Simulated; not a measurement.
# Fe4O6, PBE0: a self-consistent calculation at fixed positions

Program: an electronic-structure code (development build), plane waves with its own PAW datasets. The cell is strained, with displaced atoms. It was generated, and needn't be a real material.

## Input

Lengths are in Å, energies in eV and positions fractional. Keys for the starting density, mixing and convergence are left out.

```yaml
crystal:
  lattice:
    - [2.490379, -4.336308, -0.007361]
    - [-2.497153, 1.449256, 4.579311]
    - [-2.536523, -4.36295, -0.016819]
  atoms:
    - { symbol: Fe, position: [0.724271, 0.075351, 0.62916] }
    - { symbol: Fe, position: [0.273111, 0.423344, 0.856324] }
    - { symbol: Fe, position: [0.294453, 0.939186, 0.36404] }
    - { symbol: Fe, position: [0.721305, 0.572572, 0.139367] }
    - { symbol: O, position: [0.204665, 0.762442, 0.061451] }
    - { symbol: O, position: [0.809773, 0.754673, 0.750169] }
    - { symbol: O, position: [0.508546, 0.758641, 0.447737] }
    - { symbol: O, position: [0.791005, 0.241944, 0.941119] }
    - { symbol: O, position: [0.185952, 0.242495, 0.251259] }
    - { symbol: O, position: [0.4834, 0.252791, 0.569409] }
kpoints:
  mp_grid: { grid: [3, 2, 3], shift: [0, 0, 0] }
magnetization:
  spin_polarized: false
scf:
  occupations: { method: fermi_dirac }
hamiltonian:
  pseudopotentials: { kind: paw }
  xc: pbe0
basis:
  ecutwfc: 420
```

## Result

The hybrid ran on the mesh above. Its free energy and density were then corrected to a 5×4×4 mesh, by adding the change that a PBE run showed between the two meshes.

- Free energy: -21311.3258 eV per cell, -2131.1326 eV per atom (its zero depends on the PAW datasets)
- Valence electrons: 100
- k-points at the start of the run: 10
- Spin: not polarised

Electrons near each atom are the smooth valence density's integral over a sphere (radii in Å: Fe 1.40, O 0.95). The spheres may overlap, only waves up to 11 Å⁻¹ are summed, and the values aren't ionic charges.

| Atom | Electrons |
|---|---|
| Fe 1 | 16.17 |
| Fe 2 | 16.13 |
| Fe 3 | 16.12 |
| Fe 4 | 15.96 |
| O 5 | 5.65 |
| O 6 | 5.66 |
| O 7 | 5.68 |
| O 8 | 5.69 |
| O 9 | 5.68 |
| O 10 | 5.70 |

Long-wave Fourier components of the smooth valence density, as its integral over the cell times exp(-iG·r), in electrons:

| h k l | d, Å | Re | Im |
|---|---|---|---|
| 0 1 0 | 4.580 | 1.67 | -1.41 |
| 0 0 1 | 4.174 | -0.99 | 0.31 |
| 1 0 1 | 4.140 | 1.63 | 0.74 |
| 1 -1 0 | 4.131 | 0.35 | 0.09 |
| 1 -1 1 | 3.684 | -14.2 | -0.31 |
| 0 1 1 | 3.679 | -14.9 | -0.41 |
| 1 0 0 | 3.665 | -12.8 | 0.12 |
| 0 1 -1 | 2.709 | -36.4 | 1.38 |
| 1 -2 0 | 2.691 | -35.0 | 0.24 |
| 1 1 1 | 2.688 | -35.4 | 0.66 |
| 1 0 2 | 2.523 | 27.7 | 1.10 |
| 1 -1 -1 | 2.513 | 28.4 | -1.49 |
| 2 -1 1 | 2.500 | 30.7 | -0.51 |
| 1 -2 1 | 2.329 | 0.48 | -0.13 |

This state isn't known to be the ground state.
